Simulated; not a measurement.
# SY, PBE: a self-consistent calculation at fixed positions

Program: an electronic-structure code (development build), plane waves with its own PAW datasets. The cell is a known structure type with other elements put in, at an estimated volume. It was generated, and needn't be a real material.

## Input

Lengths are in Å, energies in eV and positions fractional. Keys for the starting density, mixing and convergence are left out.

```yaml
crystal:
  lattice:
    - [0.0, 2.734313, 2.734313]
    - [2.734313, 0.0, 2.734313]
    - [2.734313, 2.734313, 0.0]
  atoms:
    - { symbol: S, position: [0.0, 0.0, 0.0] }
    - { symbol: "Y", position: [0.5, 0.5, 0.5] }
kpoints:
  mp_grid: { grid: [6, 6, 6], shift: [0.0, 0.0, 0.0] }
magnetization:
  spin_polarized: false
scf:
  occupations: { method: cold, width: 0.0446 }
  lower_state_search: "off"
hamiltonian:
  pseudopotentials: { kind: paw }
  xc: pbe
basis:
  ecutwfc: 420
```

## Result

- Free energy: -4754.8050 eV per cell, -2377.4025 eV per atom (its zero depends on the PAW datasets)
- Energy extrapolated to zero smearing: -4754.8049 eV per cell
- Valence electrons: 17
- k-points at the start of the run: 16
- Spin: not polarised

Electrons near each atom are the smooth valence density's integral over a sphere (radii in Å: S 1.32, Y 1.40). The spheres may overlap, only waves up to 11 Å⁻¹ are summed, and the values aren't ionic charges.

| Atom | Electrons |
|---|---|
| S 1 | 5.55 |
| Y 2 | 9.00 |

Long-wave Fourier components of the smooth valence density, as its integral over the cell times exp(-iG·r), in electrons:

| h k l | d, Å | Re | Im |
|---|---|---|---|
| 0 0 1 | 3.157 | -2.67 | 0.00 |
| 0 1 0 | 3.157 | -2.67 | 0.00 |
| 1 0 0 | 3.157 | -2.67 | 0.00 |
| 1 1 1 | 3.157 | -2.67 | 0.00 |
| 0 1 1 | 2.734 | 6.91 | 0.00 |
| 1 0 1 | 2.734 | 6.91 | 0.00 |
| 1 1 0 | 2.734 | 6.91 | 0.00 |
| 0 1 -1 | 1.933 | 3.31 | 0.00 |
| 1 0 -1 | 1.933 | 3.31 | 0.00 |
| 1 1 2 | 1.933 | 3.31 | 0.00 |
| 1 2 1 | 1.933 | 3.31 | 0.00 |
| 1 -1 0 | 1.933 | 3.31 | 0.00 |
| 2 1 1 | 1.933 | 3.31 | 0.00 |
| 1 1 -1 | 1.649 | -1.61 | 0.00 |

This state isn't known to be the ground state.
